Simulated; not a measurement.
# AuPd, r2SCAN: a self-consistent calculation at fixed positions

Program: an electronic-structure code (development build), plane waves with its own PAW datasets. The cell is a known structure type with other elements put in, at an estimated volume. It was generated, and needn't be a real material.

## Input

Lengths are in Å, energies in eV and positions fractional. Keys for the starting density, mixing and convergence are left out.

```yaml
crystal:
  lattice:
    - [0.0, 2.514176, 2.514176]
    - [2.514176, 0.0, 2.514176]
    - [2.514176, 2.514176, 0.0]
  atoms:
    - { symbol: Au, position: [0.0, 0.0, 0.0] }
    - { symbol: Pd, position: [0.5, 0.5, 0.5] }
kpoints:
  mp_grid: { grid: [6, 6, 6], shift: [0.0, 0.0, 0.0] }
magnetization:
  spin_polarized: false
scf:
  occupations: { method: fermi_dirac }
  lower_state_search: "off"
hamiltonian:
  pseudopotentials: { kind: paw }
  xc: r2scan
basis:
  ecutwfc: 500
```

## Result

- Free energy: -20148.1981 eV per cell, -10074.0990 eV per atom (its zero depends on the PAW datasets)
- Energy extrapolated to zero smearing: -20148.1747 eV per cell
- Valence electrons: 37
- k-points at the start of the run: 16
- Spin: not polarised

Electrons near each atom are the smooth valence density's integral over a sphere (radii in Å: Au 1.40, Pd 1.40). The spheres may overlap, only waves up to 11 Å⁻¹ are summed, and the values aren't ionic charges.

| Atom | Electrons |
|---|---|
| Au 1 | 18.23 |
| Pd 2 | 17.68 |

Long-wave Fourier components of the smooth valence density, as its integral over the cell times exp(-iG·r), in electrons:

| h k l | d, Å | Re | Im |
|---|---|---|---|
| 0 0 1 | 2.903 | 0.03 | 0.00 |
| 0 1 0 | 2.903 | 0.03 | 0.00 |
| 1 0 0 | 2.903 | 0.03 | 0.00 |
| 1 1 1 | 2.903 | 0.03 | 0.00 |
| 0 1 1 | 2.514 | 19.7 | 0.00 |
| 1 0 1 | 2.514 | 19.7 | 0.00 |
| 1 1 0 | 2.514 | 19.7 | 0.00 |
| 0 1 -1 | 1.778 | 11.8 | 0.00 |
| 1 0 -1 | 1.778 | 11.8 | 0.00 |
| 1 1 2 | 1.778 | 11.8 | 0.00 |
| 1 2 1 | 1.778 | 11.8 | 0.00 |
| 1 -1 0 | 1.778 | 11.8 | 0.00 |
| 2 1 1 | 1.778 | 11.8 | 0.00 |
| 0 1 2 | 1.516 | -0.46 | 0.00 |

This state isn't known to be the ground state.
